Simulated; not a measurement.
# SmSb, r2SCAN: a self-consistent calculation at fixed positions

Program: an electronic-structure code (development build), plane waves with its own PAW datasets. The cell is a known structure type with other elements put in, at an estimated volume. It was generated, and needn't be a real material.

## Input

Lengths are in Å, energies in eV and positions fractional. Keys for the starting density, mixing and convergence are left out.

```yaml
crystal:
  lattice:
    - [0.0, 3.108955, 3.108955]
    - [3.108955, 0.0, 3.108955]
    - [3.108955, 3.108955, 0.0]
  atoms:
    - { symbol: Sm, position: [0.0, 0.0, 0.0] }
    - { symbol: Sb, position: [0.5, 0.5, 0.5] }
kpoints:
  mp_grid: { grid: [5, 5, 5], shift: [0.0, 0.0, 0.0] }
magnetization:
  spin_polarized: false
scf:
  occupations: { method: fermi_dirac }
  lower_state_search: standard
hamiltonian:
  pseudopotentials: { kind: paw }
  xc: r2scan
basis:
  ecutwfc: 500
```

## Result

- Free energy: -14754.7664 eV per cell, -7377.3832 eV per atom (its zero depends on the PAW datasets)
- Energy extrapolated to zero smearing: -14754.6799 eV per cell
- Valence electrons: 31
- k-points at the start of the run: 63 (the crystal's symmetry wasn't imposed)
- Spin: not polarised

Electrons near each atom are the smooth valence density's integral over a sphere (radii in Å: Sm 1.40, Sb 1.40). The spheres may overlap, only waves up to 11 Å⁻¹ are summed, and the values aren't ionic charges.

| Atom | Electrons |
|---|---|
| Sm 1 | 13.67 |
| Sb 2 | 13.34 |

Long-wave Fourier components of the smooth valence density, as its integral over the cell times exp(-iG·r), in electrons:

| h k l | d, Å | Re | Im |
|---|---|---|---|
| 0 0 1 | 3.590 | -0.20 | 0.00 |
| 0 1 0 | 3.590 | -0.17 | 0.00 |
| 1 0 0 | 3.590 | -0.20 | 0.00 |
| 1 1 1 | 3.590 | -0.20 | 0.00 |
| 0 1 1 | 3.109 | 18.1 | 0.00 |
| 1 0 1 | 3.109 | 18.1 | 0.00 |
| 1 1 0 | 3.109 | 18.1 | 0.00 |
| 1 2 1 | 2.198 | 12.4 | 0.00 |
| 2 1 1 | 2.198 | 12.5 | 0.00 |
| 0 1 -1 | 2.198 | 12.4 | 0.00 |
| 1 0 -1 | 2.198 | 12.5 | 0.00 |
| 1 1 2 | 2.198 | 12.5 | 0.00 |
| 1 -1 0 | 2.198 | 12.4 | 0.00 |
| 0 1 2 | 1.875 | -0.78 | 0.00 |

This state isn't known to be the ground state.
